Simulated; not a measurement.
# Cl2B6Pr4, PBE: a self-consistent calculation at fixed positions

Program: an electronic-structure code (development build), plane waves with its own PAW datasets. The cell is strained, with displaced atoms. It was generated, and needn't be a real material.

## Input

Lengths are in Å, energies in eV and positions fractional. Keys for the starting density, mixing and convergence are left out.

```yaml
crystal:
  lattice:
    - [3.797646, -0.04498, -0.082644]
    - [-1.937777, 3.38574, 0.020845]
    - [-0.326902, -0.09353, 14.981338]
  atoms:
    - { symbol: Cl, position: [0.024988, 0.011716, 0.496082] }
    - { symbol: Cl, position: [0.988174, 0.997822, 0.998166] }
    - { symbol: B, position: [0.655811, 0.830178, 0.238925] }
    - { symbol: B, position: [0.854687, 0.665666, 0.748229] }
    - { symbol: B, position: [0.153342, 0.821558, 0.251582] }
    - { symbol: B, position: [0.351208, 0.185723, 0.748241] }
    - { symbol: B, position: [0.146845, 0.343046, 0.248551] }
    - { symbol: B, position: [0.808537, 0.146521, 0.752806] }
    - { symbol: Pr, position: [0.655797, 0.323577, 0.369096] }
    - { symbol: Pr, position: [0.343873, 0.690346, 0.878036] }
    - { symbol: Pr, position: [0.670008, 0.307624, 0.127304] }
    - { symbol: Pr, position: [0.325333, 0.64191, 0.632576] }
kpoints:
  mp_grid: { grid: [6, 5, 2], shift: [0.0, 0.5, 0.0] }
magnetization:
  spin_polarized: false
scf:
  occupations: { method: fermi_dirac }
  lower_state_search: "off"
hamiltonian:
  pseudopotentials: { kind: paw }
  xc: pbe
basis:
  ecutwfc: 420
```

## Result

- Free energy: -30837.5477 eV per cell, -2569.7956 eV per atom (its zero depends on the PAW datasets)
- Energy extrapolated to zero smearing: -30836.8731 eV per cell
- Valence electrons: 84
- k-points at the start of the run: 32
- Spin: not polarised

Electrons near each atom are the smooth valence density's integral over a sphere (radii in Å: Cl 1.28, B 1.15, Pr 1.40). The spheres may overlap, only waves up to 11 Å⁻¹ are summed, and the values aren't ionic charges.

| Atom | Electrons |
|---|---|
| Cl 1 | 6.30 |
| Cl 2 | 6.35 |
| B 3 | 2.99 |
| B 4 | 2.98 |
| B 5 | 3.00 |
| B 6 | 3.00 |
| B 7 | 3.01 |
| B 8 | 2.98 |
| Pr 9 | 10.62 |
| Pr 10 | 10.60 |
| Pr 11 | 10.66 |
| Pr 12 | 10.66 |

Long-wave Fourier components of the smooth valence density, as its integral over the cell times exp(-iG·r), in electrons:

| h k l | d, Å | Re | Im |
|---|---|---|---|
| 0 0 1 | 14.970 | 0.99 | -0.29 |
| 0 0 2 | 7.485 | -5.57 | 0.07 |
| 0 0 3 | 4.990 | 1.25 | 0.17 |
| 0 0 4 | 3.742 | -9.44 | 2.56 |
| 0 1 0 | 3.362 | -2.33 | -0.90 |
| 1 -1 0 | 3.339 | -4.77 | 0.64 |
| 0 1 -1 | 3.290 | 14.9 | 1.79 |
| 1 -1 -1 | 3.281 | 10.9 | 0.15 |
| 0 1 1 | 3.272 | -11.9 | 0.36 |
| 1 0 0 | 3.271 | -3.70 | -0.20 |
| 1 -1 1 | 3.237 | -13.8 | 1.90 |
| 1 0 -1 | 3.226 | -13.1 | 1.60 |
| 1 0 1 | 3.167 | 12.1 | 1.07 |
| 1 -1 -2 | 3.086 | 5.51 | 0.07 |

This state isn't known to be the ground state.
